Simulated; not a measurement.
# P8Fe2, r2SCAN: a self-consistent calculation at fixed positions

Program: an electronic-structure code (development build), plane waves with its own PAW datasets. The cell is strained, with displaced atoms. It was generated, and needn't be a real material.

## Input

Lengths are in Å, energies in eV and positions fractional. Keys for the starting density, mixing and convergence are left out.

```yaml
crystal:
  lattice:
    - [5.092366, -0.041654, -0.163566]
    - [2.588681, -4.961889, -0.10899]
    - [0.180724, -0.029463, -5.514056]
  atoms:
    - { symbol: P, position: [0.728316, 0.006156, 0.696253] }
    - { symbol: P, position: [0.229724, 0.041993, 0.205183] }
    - { symbol: P, position: [0.677647, 0.045794, 0.270051] }
    - { symbol: P, position: [0.339011, 0.90807, 0.792804] }
    - { symbol: Fe, position: [0.146533, 0.691024, 0.720917] }
    - { symbol: Fe, position: [0.829981, 0.335473, 0.206846] }
    - { symbol: P, position: [0.436887, 0.59252, 0.397109] }
    - { symbol: P, position: [0.597372, 0.364678, 0.869936] }
    - { symbol: P, position: [0.965968, 0.391118, 0.623251] }
    - { symbol: P, position: [0.988543, 0.630785, 0.13093] }
kpoints:
  mp_grid: { grid: [4, 4, 3], shift: [0.0, 0.0, 0.0] }
magnetization:
  spin_polarized: false
scf:
  occupations: { method: methfessel_paxton, width: 0.0203 }
  lower_state_search: "off"
hamiltonian:
  pseudopotentials: { kind: paw }
  xc: r2scan
basis:
  ecutwfc: 500
```

## Result

- Free energy: -15043.7519 eV per cell, -1504.3752 eV per atom (its zero depends on the PAW datasets)
- Energy extrapolated to zero smearing: -15043.7518 eV per cell
- Valence electrons: 72
- k-points at the start of the run: 26
- Spin: not polarised

Electrons near each atom are the smooth valence density's integral over a sphere (radii in Å: P 1.39, Fe 1.40). The spheres may overlap, only waves up to 11 Å⁻¹ are summed, and the values aren't ionic charges.

| Atom | Electrons |
|---|---|
| P 1 | 5.27 |
| P 2 | 5.23 |
| P 3 | 5.01 |
| P 4 | 5.11 |
| Fe 5 | 17.12 |
| Fe 6 | 17.36 |
| P 7 | 4.92 |
| P 8 | 5.13 |
| P 9 | 4.55 |
| P 10 | 4.74 |

Long-wave Fourier components of the smooth valence density, as its integral over the cell times exp(-iG·r), in electrons:

| h k l | d, Å | Re | Im |
|---|---|---|---|
| 0 0 1 | 5.505 | 1.05 | 0.43 |
| 0 1 0 | 4.940 | -9.53 | 0.59 |
| 1 1 0 | 4.551 | 14.9 | -0.31 |
| 1 0 0 | 4.491 | 12.7 | 2.69 |
| 0 1 1 | 3.695 | -20.3 | -3.39 |
| 0 1 -1 | 3.659 | 20.0 | -6.23 |
| 1 1 1 | 3.620 | -19.1 | -2.76 |
| 1 0 1 | 3.573 | 18.9 | 4.67 |
| 1 1 -1 | 3.405 | 19.0 | -5.42 |
| 1 0 -1 | 3.394 | -17.5 | 3.18 |
| 1 2 0 | 2.785 | -23.4 | 2.14 |
| 0 0 2 | 2.753 | -24.4 | -10.2 |
| 1 -1 0 | 2.744 | -24.6 | -3.60 |
| 2 1 0 | 2.542 | 13.1 | 0.82 |

This state isn't known to be the ground state.
